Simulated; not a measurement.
# Ru4Ge2Te4, PBE: a self-consistent calculation at fixed positions

Program: an electronic-structure code (development build), plane waves with its own PAW datasets. The cell is a known structure type with other elements put in, then strained and with its atoms displaced. It was generated, and needn't be a real material.

## Input

Lengths are in Å, energies in eV and positions fractional. Keys for the starting density, mixing and convergence are left out.

```yaml
crystal:
  lattice:
    - [1.983868, 3.322912, 0.031732]
    - [-1.904702, 3.277206, 0.015616]
    - [0.064653, 0.109666, 15.563093]
  atoms:
    - { symbol: Ru, position: [0.029648, 0.929131, 0.153354] }
    - { symbol: Ru, position: [0.004374, 0.01441, 0.660364] }
    - { symbol: Ru, position: [0.98432, 0.995277, 0.331557] }
    - { symbol: Ru, position: [0.991047, 0.037851, 0.822551] }
    - { symbol: Ge, position: [0.393946, 0.293746, 0.257191] }
    - { symbol: Ge, position: [0.696748, 0.634441, 0.755204] }
    - { symbol: Te, position: [0.324478, 0.336962, 0.582269] }
    - { symbol: Te, position: [0.605479, 0.701075, 0.095335] }
    - { symbol: Te, position: [0.274327, 0.344498, 0.92267] }
    - { symbol: Te, position: [0.690218, 0.636017, 0.406034] }
kpoints:
  mp_grid: { grid: [5, 5, 2], shift: [0.5, 0.0, 0.5] }
magnetization:
  spin_polarized: false
scf:
  occupations: { method: cold, width: 0.0487 }
  lower_state_search: "off"
hamiltonian:
  pseudopotentials: { kind: paw }
  xc: pbe
basis:
  ecutwfc: 420
```

## Result

- Free energy: -60021.1418 eV per cell, -6002.1142 eV per atom (its zero depends on the PAW datasets)
- Energy extrapolated to zero smearing: -60021.1413 eV per cell
- Valence electrons: 156
- k-points at the start of the run: 25
- Spin: not polarised

Electrons near each atom are the smooth valence density's integral over a sphere (radii in Å: Ru 1.40, Ge 1.40, Te 1.40). The spheres may overlap, only waves up to 11 Å⁻¹ are summed, and the values aren't ionic charges.

| Atom | Electrons |
|---|---|
| Ru 1 | 15.81 |
| Ru 2 | 15.49 |
| Ru 3 | 15.68 |
| Ru 4 | 15.52 |
| Ge 5 | 13.19 |
| Ge 6 | 13.35 |
| Te 7 | 14.28 |
| Te 8 | 14.67 |
| Te 9 | 14.13 |
| Te 10 | 14.36 |

Long-wave Fourier components of the smooth valence density, as its integral over the cell times exp(-iG·r), in electrons:

| h k l | d, Å | Re | Im |
|---|---|---|---|
| 0 0 1 | 15.562 | -0.23 | -1.68 |
| 0 0 2 | 7.781 | -27.8 | -1.40 |
| 0 0 3 | 5.187 | 1.91 | -3.53 |
| 0 0 4 | 3.890 | -28.8 | -7.57 |
| 1 0 0 | 3.385 | 13.1 | -0.73 |
| 1 0 1 | 3.317 | 0.22 | 4.49 |
| 0 1 0 | 3.315 | 10.6 | -0.58 |
| 1 1 0 | 3.299 | 11.6 | -1.59 |
| 1 0 -1 | 3.298 | -1.89 | -13.2 |
| 0 1 1 | 3.243 | 9.00 | 1.44 |
| 0 1 -1 | 3.242 | -5.85 | 6.98 |
| 1 1 1 | 3.237 | 5.37 | -3.70 |
| 1 1 -1 | 3.218 | -7.88 | 0.24 |
| 1 0 2 | 3.120 | -21.0 | -4.03 |

This state isn't known to be the ground state.
